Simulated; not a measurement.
# Pd2Mg2, HSE06: a self-consistent calculation at fixed positions

Program: an electronic-structure code (development build), plane waves with its own PAW datasets. The cell is strained, with displaced atoms. It was generated, and needn't be a real material.

## Input

Lengths are in Å, energies in eV and positions fractional. Keys for the starting density, mixing and convergence are left out.

```yaml
crystal:
  lattice:
    - [3.162398, 0.028865, -3.126363]
    - [0.031691, 3.136379, 0.002826]
    - [3.17711, 0.034518, 3.141076]
  atoms:
    - { symbol: Pd, position: [0.039311, 0.516435, 0.549991], spin: 1.0 }
    - { symbol: Pd, position: [0.529425, 0.442287, 0.022735], spin: -1.0 }
    - { symbol: Mg, position: [0.05176, 0.020877, 0.003643] }
    - { symbol: Mg, position: [0.498099, 0.04412, 0.455988] }
kpoints:
  mp_grid: { grid: [2, 4, 2], shift: [0, 0, 0] }
magnetization:
  spin_polarized: true
scf:
  occupations: { method: fermi_dirac, width: 0.0933 }
hamiltonian:
  pseudopotentials: { kind: paw }
  xc: hse06
basis:
  ecutwfc: 420
```

## Result

The hybrid ran on the mesh above. Its free energy and density were then corrected to a 4×6×4 mesh, by adding the change that a PBE run showed between the two meshes.

- Free energy: -17801.3946 eV per cell, -4450.3486 eV per atom (its zero depends on the PAW datasets)
- Valence electrons: 56
- k-points at the start of the run: 12
- Spin: collinear
- Total spin moment of the cell: about 0.0 μB

Electrons near each atom are the smooth valence density's integral over a sphere (radii in Å: Pd 1.40, Mg 1.40). The spheres may overlap, only waves up to 11 Å⁻¹ are summed, and the values aren't ionic charges. The spin moments are the program's own, from other spheres that don't overlap.

| Atom | Electrons | Spin moment, μB |
|---|---|---|
| Pd 1 | 17.41 | -0.01 |
| Pd 2 | 17.46 | -0.02 |
| Mg 3 | 9.31 | 0.00 |
| Mg 4 | 9.40 | 0.00 |

Long-wave Fourier components of the smooth valence density, as its integral over the cell times exp(-iG·r), in electrons:

| h k l | d, Å | Re | Im |
|---|---|---|---|
| 0 0 1 | 4.467 | 0.89 | -0.01 |
| 1 0 0 | 4.446 | -0.64 | -3.67 |
| 1 0 1 | 3.169 | -8.06 | 10.1 |
| 0 1 0 | 3.136 | -9.21 | -6.05 |
| 1 0 -1 | 3.134 | -10.3 | -4.41 |
| 0 1 1 | 2.585 | -0.72 | -7.37 |
| 1 1 0 | 2.578 | 0.00 | 4.15 |
| 0 1 -1 | 2.548 | 2.02 | -0.05 |
| 1 -1 0 | 2.547 | -1.21 | -6.94 |
| 1 1 1 | 2.252 | 27.2 | -7.84 |
| 0 0 2 | 2.233 | 26.6 | -4.58 |
| 2 0 0 | 2.223 | 26.5 | -10.7 |
| 1 -1 -1 | 2.219 | 28.5 | -2.89 |
| 1 1 -1 | 2.215 | 27.4 | -3.31 |

This state isn't known to be the ground state.
